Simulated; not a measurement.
# Sn4F10O2, PBE: a self-consistent calculation at fixed positions

Program: an electronic-structure code (development build), plane waves with its own PAW datasets. The cell is strained, with displaced atoms. It was generated, and needn't be a real material.

## Input

Lengths are in Å, energies in eV and positions fractional. Keys for the starting density, mixing and convergence are left out.

```yaml
crystal:
  lattice:
    - [4.474402, 3.352139, 0.121641]
    - [4.42005, -3.277193, -0.062284]
    - [-0.907246, -3.528262, -7.646712]
  atoms:
    - { symbol: Sn, position: [0.716385, 0.019847, 0.680007] }
    - { symbol: Sn, position: [0.273411, 0.998597, 0.303687] }
    - { symbol: Sn, position: [0.027697, 0.501699, 0.509653] }
    - { symbol: Sn, position: [0.516923, 0.520215, 0.982817] }
    - { symbol: F, position: [0.741031, 0.325257, 0.490812] }
    - { symbol: F, position: [0.217966, 0.705476, 0.484267] }
    - { symbol: F, position: [0.183885, 0.374126, 0.775023] }
    - { symbol: F, position: [0.860038, 0.63154, 0.255086] }
    - { symbol: F, position: [0.106553, 0.874533, 0.804247] }
    - { symbol: F, position: [0.342682, 0.714172, 0.221474] }
    - { symbol: F, position: [0.867789, 0.150153, 0.17545] }
    - { symbol: F, position: [0.653952, 0.318016, 0.782223] }
    - { symbol: F, position: [0.657707, 0.821145, 0.841869] }
    - { symbol: F, position: [0.370859, 0.19082, 0.136407] }
    - { symbol: O, position: [0.686826, 0.792752, 0.494903] }
    - { symbol: O, position: [0.325054, 0.17191, 0.492939] }
kpoints:
  mp_grid: { grid: [4, 4, 3], shift: [0.5, 0.0, 0.5] }
magnetization:
  spin_polarized: false
scf:
  occupations: { method: fermi_dirac }
  lower_state_search: "off"
hamiltonian:
  pseudopotentials: { kind: paw }
  xc: pbe
basis:
  ecutwfc: 420
```

## Result

- Free energy: -33315.9844 eV per cell, -2082.2490 eV per atom (its zero depends on the PAW datasets)
- Energy extrapolated to zero smearing: -33315.9844 eV per cell
- Valence electrons: 138
- k-points at the start of the run: 24
- Spin: not polarised

Electrons near each atom are the smooth valence density's integral over a sphere (radii in Å: Sn 1.40, F 0.96, O 0.95). The spheres may overlap, only waves up to 11 Å⁻¹ are summed, and the values aren't ionic charges.

| Atom | Electrons |
|---|---|
| Sn 1 | 13.15 |
| Sn 2 | 13.04 |
| Sn 3 | 13.10 |
| Sn 4 | 11.91 |
| F 5 | 6.72 |
| F 6 | 6.86 |
| F 7 | 6.71 |
| F 8 | 6.75 |
| F 9 | 6.77 |
| F 10 | 6.79 |
| F 11 | 6.74 |
| F 12 | 6.73 |
| F 13 | 6.83 |
| F 14 | 6.73 |
| O 15 | 5.73 |
| O 16 | 5.79 |

Long-wave Fourier components of the smooth valence density, as its integral over the cell times exp(-iG·r), in electrons:

| h k l | d, Å | Re | Im |
|---|---|---|---|
| 0 0 1 | 7.540 | -17.6 | 0.80 |
| 1 0 -1 | 5.215 | 1.26 | 2.71 |
| 0 1 0 | 5.022 | -0.35 | 0.94 |
| 0 1 1 | 4.932 | 1.85 | -3.59 |
| 1 0 0 | 4.843 | -6.80 | 0.02 |
| 1 1 0 | 4.414 | -1.40 | 1.53 |
| 1 1 -1 | 4.029 | 40.5 | -4.11 |
| 1 0 -2 | 3.890 | -13.1 | 1.76 |
| 0 0 2 | 3.770 | -7.28 | 3.13 |
| 0 1 -1 | 3.692 | -5.63 | 0.02 |
| 1 1 1 | 3.622 | -3.55 | -2.45 |
| 0 1 2 | 3.586 | -39.6 | -4.42 |
| 1 0 1 | 3.457 | -31.2 | -0.09 |
| 1 -1 -1 | 3.311 | 40.2 | -2.13 |

This state isn't known to be the ground state.
